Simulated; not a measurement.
# PdCoO2, PBE: a self-consistent calculation at fixed positions

Program: an electronic-structure code (development build), plane waves with its own PAW datasets. The cell is strained, with displaced atoms. It was generated, and needn't be a real material.

## Input

Lengths are in Å, energies in eV and positions fractional. Keys for the starting density, mixing and convergence are left out.

```yaml
crystal:
  lattice:
    - [1.374612, 2.389068, -0.033901]
    - [-1.402184, 2.404986, -0.01173]
    - [-0.037255, -1.653208, 5.781881]
  atoms:
    - { symbol: Pd, position: [0.018078, 0.982424, 0.981812], spin: 1, spin_axis: [1.0, 0.0, 0.0] }
    - { symbol: Co, position: [0.507082, 0.46226, 0.507125], spin: 3, spin_axis: [1.0, 0.0, 0.0] }
    - { symbol: O, position: [0.214539, 0.017595, 0.341353] }
    - { symbol: O, position: [0.930441, 0.877253, 0.694492] }
kpoints:
  mp_grid: { grid: [7, 7, 3], shift: [0.5, 0.0, 0.0] }
magnetization:
  noncollinear: true
  spin_orbit: false
  spin_spiral: { q: [0.0, 0.0, 0.0] }
scf:
  occupations: { method: fermi_dirac, width: 0.0139 }
hamiltonian:
  pseudopotentials: { kind: paw }
  xc: pbe
basis:
  ecutwfc: 420
```

## Result

- Free energy: -13230.2573 eV per cell, -3307.5643 eV per atom (its zero depends on the PAW datasets)
- Energy extrapolated to zero smearing: -13230.2570 eV per cell
- Valence electrons: 47
- k-points at the start of the run: 74
- Spin: spinor wavefunctions, with every site's spin moment under 0.01 μB

Electrons near each atom are the smooth valence density's integral over a sphere (radii in Å: Pd 1.40, Co 1.39, O 0.95). The spheres may overlap, only waves up to 11 Å⁻¹ are summed, and the values aren't ionic charges.

| Atom | Electrons |
|---|---|
| Pd 1 | 18.21 |
| Co 2 | 18.35 |
| O 3 | 5.79 |
| O 4 | 6.00 |

Long-wave Fourier components of the smooth valence density, as its integral over the cell times exp(-iG·r), in electrons:

| h k l | d, Å | Re | Im |
|---|---|---|---|
| 0 0 1 | 5.765 | -4.59 | 3.01 |
| 0 0 2 | 2.883 | 18.2 | 2.63 |
| 0 1 0 | 2.393 | 4.85 | 0.61 |
| 1 1 -1 | 2.380 | 4.14 | -3.73 |
| 1 0 0 | 2.360 | 2.31 | -2.55 |
| 0 1 -1 | 2.323 | 19.2 | 2.89 |
| 1 0 -1 | 2.318 | 22.2 | -3.04 |
| 1 1 0 | 2.298 | 21.0 | 1.82 |
| 1 1 -2 | 2.113 | 11.5 | 0.36 |
| 0 1 1 | 2.112 | 12.7 | 2.62 |
| 1 0 1 | 2.071 | 12.4 | 2.47 |
| 1 0 -2 | 1.988 | -8.42 | -1.56 |
| 0 1 -2 | 1.976 | -6.20 | -6.68 |
| 1 1 1 | 1.952 | -7.69 | 0.76 |

This state isn't known to be the ground state.
